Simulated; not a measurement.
# I4Tl2InAg, r2SCAN: a self-consistent calculation at fixed positions

Program: an electronic-structure code (development build), plane waves with its own PAW datasets. The cell is a crystal's, with a point defect. It was generated, and needn't be a real material.

## Input

Lengths are in Å, energies in eV and positions fractional. Keys for the starting density, mixing and convergence are left out.

```yaml
crystal:
  lattice:
    - [-4.227731, 4.28989, 3.678271]
    - [4.413728, -4.297018, 3.888539]
    - [4.117422, 4.186708, -3.686031]
  atoms:
    - { symbol: I, position: [0.688438, 0.190836, 0.851262] }
    - { symbol: I, position: [0.169041, 0.303987, 0.491625] }
    - { symbol: I, position: [0.313593, 0.824176, 0.125451] }
    - { symbol: I, position: [0.812166, 0.679435, 0.49444] }
    - { symbol: Tl, position: [0.255856, 0.259034, 0.994241] }
    - { symbol: Tl, position: [0.74968, 0.721174, 0.998667] }
    - { symbol: In, position: [0.263238, 0.751683, 0.513408] }
    - { symbol: Ag, position: [0.764293, 0.270762, 0.506803] }
kpoints:
  mp_grid: { grid: [3, 3, 3], shift: [0.5, 0.0, 0.0] }
magnetization:
  spin_polarized: false
scf:
  occupations: { method: fermi_dirac }
  lower_state_search: "off"
hamiltonian:
  pseudopotentials: { kind: paw }
  xc: r2scan
basis:
  ecutwfc: 500
```

## Result

- Free energy: -66248.4081 eV per cell, -8281.0510 eV per atom (its zero depends on the PAW datasets)
- Energy extrapolated to zero smearing: -66248.3968 eV per cell
- Valence electrons: 126
- k-points at the start of the run: 14
- Spin: not polarised

Electrons near each atom are the smooth valence density's integral over a sphere (radii in Å: I 1.40, Tl 1.40, In 1.40, Ag 1.40). The spheres may overlap, only waves up to 11 Å⁻¹ are summed, and the values aren't ionic charges.

| Atom | Electrons |
|---|---|
| I 1 | 15.15 |
| I 2 | 15.13 |
| I 3 | 15.11 |
| I 4 | 15.12 |
| Tl 5 | 11.13 |
| Tl 6 | 11.14 |
| In 7 | 11.46 |
| Ag 8 | 17.99 |

Long-wave Fourier components of the smooth valence density, as its integral over the cell times exp(-iG·r), in electrons:

| h k l | d, Å | Re | Im |
|---|---|---|---|
| 1 -1 0 | 6.088 | -16.4 | -2.64 |
| 0 0 1 | 5.933 | -16.7 | 2.23 |
| 0 1 0 | 5.796 | -3.85 | -7.04 |
| 0 1 -1 | 5.644 | -1.55 | 7.36 |
| 1 0 0 | 5.639 | 1.66 | 6.66 |
| 1 0 -1 | 5.524 | -0.82 | -7.05 |
| 1 -1 -1 | 4.261 | 9.41 | 0.68 |
| 1 -1 1 | 4.237 | 8.79 | -5.41 |
| 1 1 -1 | 3.780 | 7.81 | 0.84 |
| 1 -2 0 | 3.491 | -31.7 | -4.62 |
| 1 -2 1 | 3.451 | 23.8 | 7.24 |
| 0 1 1 | 3.431 | 29.9 | 6.42 |
| 1 0 1 | 3.391 | -31.5 | -7.78 |
| 2 -1 0 | 3.389 | 31.2 | -3.86 |

This state isn't known to be the ground state.
